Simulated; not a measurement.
# ScC12, LDA: a self-consistent calculation at fixed positions

Program: an electronic-structure code (development build), plane waves with its own PAW datasets. The cell is a known structure type with other elements put in, then strained and with its atoms displaced. It was generated, and needn't be a real material.

## Input

Lengths are in Å, energies in eV and positions fractional. Keys for the starting density, mixing and convergence are left out.

```yaml
crystal:
  lattice:
    - [0.028806, 3.788167, 3.82343]
    - [3.755079, 0.003254, 3.848982]
    - [3.834685, 3.893326, -0.076352]
  atoms:
    - { symbol: Sc, position: [0.984573, 0.986697, 0.986054] }
    - { symbol: C, position: [0.878131, 0.468686, 0.485978] }
    - { symbol: C, position: [0.796942, 0.505145, 0.191014] }
    - { symbol: C, position: [0.528514, 0.822662, 0.12678] }
    - { symbol: C, position: [0.554912, 0.788404, 0.539183] }
    - { symbol: C, position: [0.182533, 0.493043, 0.509359] }
    - { symbol: C, position: [0.486449, 0.143172, 0.506708] }
    - { symbol: C, position: [0.495157, 0.147061, 0.826689] }
    - { symbol: C, position: [0.162215, 0.540933, 0.790918] }
    - { symbol: C, position: [0.129321, 0.840637, 0.546636] }
    - { symbol: C, position: [0.460164, 0.50393, 0.853034] }
    - { symbol: C, position: [0.521444, 0.506048, 0.180222] }
    - { symbol: C, position: [0.852808, 0.150624, 0.511493] }
kpoints:
  mp_grid: { grid: [4, 4, 4], shift: [0.0, 0.5, 0.0] }
magnetization:
  spin_polarized: false
scf:
  occupations: { method: fermi_dirac }
  lower_state_search: "off"
hamiltonian:
  pseudopotentials: { kind: paw }
  xc: lda
basis:
  ecutwfc: 420
```

## Result

- Free energy: -4974.8681 eV per cell, -382.6822 eV per atom (its zero depends on the PAW datasets)
- Energy extrapolated to zero smearing: -4974.7919 eV per cell
- Valence electrons: 59
- k-points at the start of the run: 32
- Spin: not polarised

Electrons near each atom are the smooth valence density's integral over a sphere (radii in Å: Sc 1.40, C 1.06). The spheres may overlap, only waves up to 11 Å⁻¹ are summed, and the values aren't ionic charges.

| Atom | Electrons |
|---|---|
| Sc 1 | 9.33 |
| C 2 | 3.82 |
| C 3 | 4.11 |
| C 4 | 3.96 |
| C 5 | 3.76 |
| C 6 | 3.92 |
| C 7 | 3.78 |
| C 8 | 3.72 |
| C 9 | 4.13 |
| C 10 | 4.05 |
| C 11 | 3.73 |
| C 12 | 4.06 |
| C 13 | 3.91 |

Long-wave Fourier components of the smooth valence density, as its integral over the cell times exp(-iG·r), in electrons:

| h k l | d, Å | Re | Im |
|---|---|---|---|
| 0 0 1 | 4.524 | -1.32 | 2.89 |
| 1 1 1 | 4.407 | -1.34 | 0.98 |
| 0 1 0 | 4.399 | -0.76 | 2.04 |
| 1 0 0 | 4.362 | 0.01 | 1.50 |
| 1 1 0 | 3.873 | 6.91 | 1.81 |
| 1 0 1 | 3.837 | 7.21 | 1.89 |
| 0 1 1 | 3.779 | 6.33 | 4.24 |
| 0 1 -1 | 2.762 | 2.03 | -0.41 |
| 1 1 2 | 2.731 | -1.35 | 1.31 |
| 1 0 -1 | 2.722 | -3.93 | -0.20 |
| 2 1 1 | 2.691 | -0.66 | 3.40 |
| 1 2 1 | 2.688 | 0.70 | 0.97 |
| 1 -1 0 | 2.655 | 1.41 | 1.21 |
| 1 1 -1 | 2.360 | 11.1 | -0.17 |

This state isn't known to be the ground state.
